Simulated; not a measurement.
# ZnS, PBE0: a self-consistent calculation at fixed positions

Program: an electronic-structure code (development build), plane waves with its own PAW datasets. The cell is a known structure type with other elements put in, then strained and with its atoms displaced. It was generated, and needn't be a real material.

## Input

Lengths are in Å, energies in eV and positions fractional. Keys for the starting density, mixing and convergence are left out.

```yaml
crystal:
  lattice:
    - [-0.004971, 2.78998, 2.804996]
    - [2.733936, -0.06205, 2.862075]
    - [2.729969, 2.843092, -0.058083]
  atoms:
    - { symbol: Zn, position: [0.206719, 0.291564, 0.265984] }
    - { symbol: S, position: [0.015919, 0.015539, 0.959738] }
kpoints:
  mp_grid: { grid: [3, 3, 3], shift: [0, 0, 0] }
magnetization:
  spin_polarized: false
scf:
  occupations: { method: fermi_dirac }
hamiltonian:
  pseudopotentials: { kind: paw }
  xc: pbe0
basis:
  ecutwfc: 420
```

## Result

The hybrid ran on the mesh above. Its free energy and density were then corrected to a 6×6×6 mesh, by adding the change that a PBE run showed between the two meshes.

- Free energy: -4223.4769 eV per cell, -2111.7385 eV per atom (its zero depends on the PAW datasets)
- Valence electrons: 18
- k-points at the start of the run: 14
- Spin: not polarised

Electrons near each atom are the smooth valence density's integral over a sphere (radii in Å: Zn 1.40, S 1.32). The spheres may overlap, only waves up to 11 Å⁻¹ are summed, and the values aren't ionic charges.

| Atom | Electrons |
|---|---|
| Zn 1 | 11.13 |
| S 2 | 5.37 |

Long-wave Fourier components of the smooth valence density, as its integral over the cell times exp(-iG·r), in electrons:

| h k l | d, Å | Re | Im |
|---|---|---|---|
| 0 1 0 | 3.293 | 0.81 | -8.80 |
| 0 0 1 | 3.287 | 2.12 | -7.96 |
| 1 0 0 | 3.209 | 5.26 | -8.67 |
| 1 1 1 | 3.201 | 3.72 | 8.80 |
| 1 1 0 | 2.861 | -5.84 | -0.57 |
| 1 0 1 | 2.846 | -5.70 | -1.03 |
| 0 1 1 | 2.734 | -5.33 | 3.17 |
| 0 1 -1 | 2.059 | 7.34 | -1.35 |
| 2 1 1 | 1.978 | 7.03 | 1.14 |
| 1 0 -1 | 1.977 | 6.64 | 2.11 |
| 1 2 1 | 1.976 | 6.73 | -2.24 |
| 1 -1 0 | 1.975 | 6.23 | 3.28 |
| 1 1 2 | 1.969 | 6.93 | -1.01 |
| 1 2 0 | 1.736 | 1.64 | 5.42 |

This state isn't known to be the ground state.
